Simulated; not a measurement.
# P2K4Be, a composed functional: a self-consistent calculation at fixed positions

Program: an electronic-structure code (development build), plane waves with its own PAW datasets. The cell is strained, with displaced atoms. It was generated, and needn't be a real material.

## Input

Lengths are in Å, energies in eV and positions fractional. Keys for the starting density, mixing and convergence are left out.

```yaml
crystal:
  lattice:
    - [5.423919, 0.07432, 0.015731]
    - [-2.647596, 4.614961, -0.025158]
    - [-0.019325, -3.131345, 8.081606]
  atoms:
    - { symbol: P, position: [0.080623, 0.167638, 0.233818] }
    - { symbol: P, position: [0.924279, 0.85291, 0.761955] }
    - { symbol: K, position: [0.371572, 0.75289, 0.129202] }
    - { symbol: K, position: [0.619153, 0.243281, 0.867588] }
    - { symbol: K, position: [0.208703, 0.424916, 0.630674] }
    - { symbol: K, position: [0.789279, 0.584993, 0.377401] }
    - { symbol: Be, position: [0.999571, 0.009783, 0.002444] }
kpoints:
  mp_grid: { grid: [4, 4, 3], shift: [0.5, 0.0, 0.5] }
magnetization:
  spin_polarized: false
scf:
  occupations: { method: gaussian, width: 0.168 }
  lower_state_search: "off"
hamiltonian:
  pseudopotentials: { kind: paw }
  xc: { exchange: { slater: 0.34, rpbe: 0.66 }, correlation: vwn5 }
basis:
  ecutwfc: 420
```

## Result

- Free energy: -7773.8267 eV per cell, -1110.5467 eV per atom (its zero depends on the PAW datasets)
- Energy extrapolated to zero smearing: -7773.8267 eV per cell
- Valence electrons: 48
- k-points at the start of the run: 24
- Spin: not polarised

Electrons near each atom are the smooth valence density's integral over a sphere (radii in Å: P 1.39, K 1.40, Be 1.31). The spheres may overlap, only waves up to 11 Å⁻¹ are summed, and the values aren't ionic charges.

| Atom | Electrons |
|---|---|
| P 1 | 4.63 |
| P 2 | 4.59 |
| K 3 | 7.88 |
| K 4 | 7.88 |
| K 5 | 7.87 |
| K 6 | 7.87 |
| Be 7 | 2.47 |

Long-wave Fourier components of the smooth valence density, as its integral over the cell times exp(-iG·r), in electrons:

| h k l | d, Å | Re | Im |
|---|---|---|---|
| 0 0 1 | 8.070 | 2.23 | 0.39 |
| 1 0 0 | 4.654 | 1.45 | -0.35 |
| 0 1 -1 | 4.574 | 1.60 | -0.59 |
| 1 -1 0 | 4.540 | 1.12 | 0.34 |
| 1 0 -1 | 4.413 | -6.12 | -0.44 |
| 1 -1 1 | 4.337 | -6.26 | 0.15 |
| 0 1 0 | 4.330 | -6.21 | 0.05 |
| 0 0 2 | 4.035 | -6.52 | -0.22 |
| 1 0 1 | 3.735 | -7.11 | -0.60 |
| 0 1 -2 | 3.701 | -7.28 | 0.39 |
| 1 -1 -1 | 3.661 | -7.02 | 0.29 |
| 1 0 -2 | 3.385 | 16.2 | 0.87 |
| 1 -1 2 | 3.361 | 16.1 | -0.09 |
| 0 1 1 | 3.341 | 16.1 | -0.30 |

This state isn't known to be the ground state.
